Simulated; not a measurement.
# Y, r2SCAN: a self-consistent calculation at fixed positions

Program: an electronic-structure code (development build), plane waves with its own PAW datasets. The system is an isolated atom, molecule or cluster in a periodic box.

## Input

Lengths are in Å, energies in eV and positions fractional. Keys for the starting density, mixing and convergence are left out.

```yaml
crystal:
  lattice:
    - [9.09882, 0.0, 0.0]
    - [0.0, 9.112145, 0.0]
    - [0.0, 0.0, 9.341523]
  atoms:
    - { symbol: "Y", position: [0.5, 0.5, 0.5], spin: 1.0 }
kpoints:
  mp_grid: { grid: [1, 1, 1], shift: [0.0, 0.0, 0.0] }
magnetization:
  spin_polarized: true
scf:
  occupations: { method: fermi_dirac }
hamiltonian:
  pseudopotentials: { kind: paw }
  xc: r2scan
basis:
  ecutwfc: 500
```

## Result

- Free energy: -3855.7127 eV per cell, -3855.7127 eV per atom (its zero depends on the PAW datasets)
- Energy extrapolated to zero smearing: -3855.7108 eV per cell
- Valence electrons: 11
- k-points at the start of the run: 1
- Spin: collinear
- Total spin moment of the cell: about 1.0 μB

Electrons near each atom are the smooth valence density's integral over a sphere (radii in Å: Y 1.40). The spheres may overlap, only waves up to 11 Å⁻¹ are summed, and the values aren't ionic charges. The spin moments are the program's own, from other spheres that don't overlap.

| Atom | Electrons | Spin moment, μB |
|---|---|---|
| Y 1 | 8.74 | 0.99 |

Long-wave Fourier components of the smooth valence density, as its integral over the cell times exp(-iG·r), in electrons:

| h k l | d, Å | Re | Im |
|---|---|---|---|
| 0 0 1 | 9.341 | -9.83 | 0.00 |
| 0 1 0 | 9.112 | -9.78 | 0.00 |
| 1 0 0 | 9.099 | -9.76 | 0.00 |
| 0 1 1 | 6.523 | 8.87 | 0.00 |
| 0 1 -1 | 6.523 | 8.87 | 0.00 |
| 1 0 1 | 6.518 | 8.83 | 0.00 |
| 1 0 -1 | 6.518 | 8.83 | 0.00 |
| 1 1 0 | 6.439 | 8.82 | 0.00 |
| 1 -1 0 | 6.439 | 8.82 | 0.00 |
| 1 1 1 | 5.301 | -8.06 | 0.00 |
| 1 1 -1 | 5.301 | -8.06 | 0.00 |
| 1 -1 1 | 5.301 | -8.06 | 0.00 |
| 1 -1 -1 | 5.301 | -8.06 | 0.00 |
| 0 0 2 | 4.671 | 7.59 | 0.00 |

This state isn't known to be the ground state.
